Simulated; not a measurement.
# Si12, a composed functional: a self-consistent calculation at fixed positions

Program: an electronic-structure code (development build), plane waves with its own PAW datasets. The cell is a known structure type with other elements put in, at an estimated volume. It was generated, and needn't be a real material.

## Input

Lengths are in Å, energies in eV and positions fractional. Keys for the starting density, mixing and convergence are left out.

```yaml
crystal:
  lattice:
    - [6.642687, 0.0, 0.0]
    - [-3.321343, 5.75274, 0.0]
    - [0.0, -3.835156, 5.664228]
  atoms:
    - { symbol: Si, position: [0.01019, 0.6638, 0.67399] }
    - { symbol: Si, position: [0.01019, 0.02038, 0.67399] }
    - { symbol: Si, position: [0.65361, 0.6638, 0.67399] }
    - { symbol: Si, position: [0.98981, 0.3362, 0.32601] }
    - { symbol: Si, position: [0.34639, 0.3362, 0.32601] }
    - { symbol: Si, position: [0.98981, 0.97962, 0.32601] }
    - { symbol: Si, position: [0.22118, 0.85178, 0.07296] }
    - { symbol: Si, position: [0.22118, 0.44236, 0.07296] }
    - { symbol: Si, position: [0.6306, 0.85178, 0.07296] }
    - { symbol: Si, position: [0.77882, 0.14822, 0.92704] }
    - { symbol: Si, position: [0.3694, 0.14822, 0.92704] }
    - { symbol: Si, position: [0.77882, 0.55764, 0.92704] }
kpoints:
  mp_grid: { grid: [4, 4, 3], shift: [0.0, 0.0, 0.0] }
magnetization:
  spin_polarized: false
scf:
  occupations: { method: fermi_dirac, width: 0.0194 }
  lower_state_search: "off"
hamiltonian:
  pseudopotentials: { kind: paw }
  xc:
    exchange: { pbe: { weight: 1.0, kappa: 0.469, mu: 0.2677 } }
    correlation: { pbe: { weight: 1.0, beta: 0.0863 } }
basis:
  ecutwfc: 420
```

## Result

- Free energy: -7632.0539 eV per cell, -636.0045 eV per atom (its zero depends on the PAW datasets)
- Energy extrapolated to zero smearing: -7632.0494 eV per cell
- Valence electrons: 48
- k-points at the start of the run: 17
- Spin: not polarised

Electrons near each atom are the smooth valence density's integral over a sphere (radii in Å: Si 1.40). The spheres may overlap, only waves up to 11 Å⁻¹ are summed, and the values aren't ionic charges.

| Atom | Electrons |
|---|---|
| Si 1 | 3.79 |
| Si 2 | 3.79 |
| Si 3 | 3.79 |
| Si 4 | 3.79 |
| Si 5 | 3.79 |
| Si 6 | 3.79 |
| Si 7 | 3.61 |
| Si 8 | 3.61 |
| Si 9 | 3.61 |
| Si 10 | 3.61 |
| Si 11 | 3.61 |
| Si 12 | 3.61 |

Long-wave Fourier components of the smooth valence density, as its integral over the cell times exp(-iG·r), in electrons:

| h k l | d, Å | Re | Im |
|---|---|---|---|
| 0 0 1 | 5.664 | 7.40 | 0.00 |
| 0 1 -1 | 5.449 | 5.98 | 0.00 |
| 1 -1 0 | 5.449 | 5.97 | 0.00 |
| 1 0 0 | 5.449 | 5.97 | 0.00 |
| 0 1 0 | 4.763 | 1.07 | 0.00 |
| 1 0 -1 | 4.763 | 1.08 | 0.00 |
| 1 -1 1 | 4.763 | 1.08 | 0.00 |
| 1 -1 -1 | 3.417 | -6.18 | 0.00 |
| 1 0 1 | 3.417 | -6.18 | 0.00 |
| 0 1 -2 | 3.417 | -6.17 | 0.00 |
| 1 -2 1 | 3.321 | -2.56 | 0.00 |
| 1 1 -1 | 3.321 | -2.56 | 0.00 |
| 2 -1 0 | 3.321 | -2.50 | 0.00 |
| 0 1 1 | 2.926 | -1.29 | 0.00 |

This state isn't known to be the ground state.
